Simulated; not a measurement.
# VTe, r2SCAN +U with spin-orbit coupling: a self-consistent calculation at fixed positions

Program: an electronic-structure code (development build), plane waves with its own PAW datasets. The cell is a known structure type with other elements put in, at an estimated volume. It was generated, and needn't be a real material.

## Input

Lengths are in Å, energies in eV and positions fractional. Keys for the starting density, mixing and convergence are left out.

```yaml
crystal:
  lattice:
    - [0.0, 2.93963706, 2.93963706]
    - [2.93963706, 0.0, 2.93963706]
    - [2.93963706, 2.93963706, 0.0]
  atoms:
    - { symbol: V, position: [0.0, 0.0, 0.0] }
    - { symbol: Te, position: [0.5, 0.5, 0.5] }
kpoints:
  mp_grid: { grid: [5, 5, 5], shift: [0.0, 0.0, 0.0] }
magnetization:
  noncollinear: true
  spin_orbit: true
scf:
  occupations: { method: fermi_dirac, width: 0.0233 }
hamiltonian:
  pseudopotentials: { kind: paw_fr }
  xc: r2scan
  hubbard:
    projectors: all-electron-ortho-atomic
    sites: [{ species: V, l: d, u_eff: 4.35 }]
basis:
  ecutwfc: 500
```

## Result

- Free energy: -9895.7961 eV per cell, -4947.8980 eV per atom (its zero depends on the PAW datasets)
- Energy extrapolated to zero smearing: -9895.7946 eV per cell
- Valence electrons: 29
- k-points at the start of the run: 63 (the crystal's symmetry wasn't imposed)
- Spin: spinor wavefunctions, with every site's spin moment under 0.01 μB

Electrons near each atom are the smooth valence density's integral over a sphere (radii in Å: V 1.40, Te 1.40). The spheres may overlap, only waves up to 11 Å⁻¹ are summed, and the values aren't ionic charges.

| Atom | Electrons |
|---|---|
| V 1 | 11.70 |
| Te 2 | 14.25 |

Eigenvalues of the Hubbard occupation matrices (spin and orbital together):

- V 1 3d: 0.03 0.03 0.05 0.05 0.11 0.11 0.69 0.69 0.98 0.98

Long-wave Fourier components of the smooth valence density, as the integral over the cell of the density times exp(-iG·r), in electrons:

| h k l | d, Å | Re | Im |
|---|---|---|---|
| 0 0 1 | 3.394 | -1.45 | 0.00 |
| 0 1 0 | 3.394 | -1.45 | 0.00 |
| 1 0 0 | 3.394 | -1.41 | 0.00 |
| 1 1 1 | 3.394 | -1.41 | 0.00 |
| 0 1 1 | 2.940 | 17.3 | 0.00 |
| 1 0 1 | 2.940 | 17.6 | 0.00 |
| 1 1 0 | 2.940 | 17.3 | 0.00 |
| 0 1 -1 | 2.079 | 12.2 | 0.00 |
| 1 0 -1 | 2.079 | 12.4 | 0.00 |
| 1 1 2 | 2.079 | 12.3 | 0.00 |
| 1 2 1 | 2.079 | 12.4 | 0.00 |
| 1 -1 0 | 2.079 | 12.3 | 0.00 |
| 2 1 1 | 2.079 | 12.5 | 0.00 |
| 1 2 2 | 1.773 | -0.13 | 0.00 |

A later search on this cell and these settings reached a state 1704 meV per atom lower, so the state above isn't the ground state.
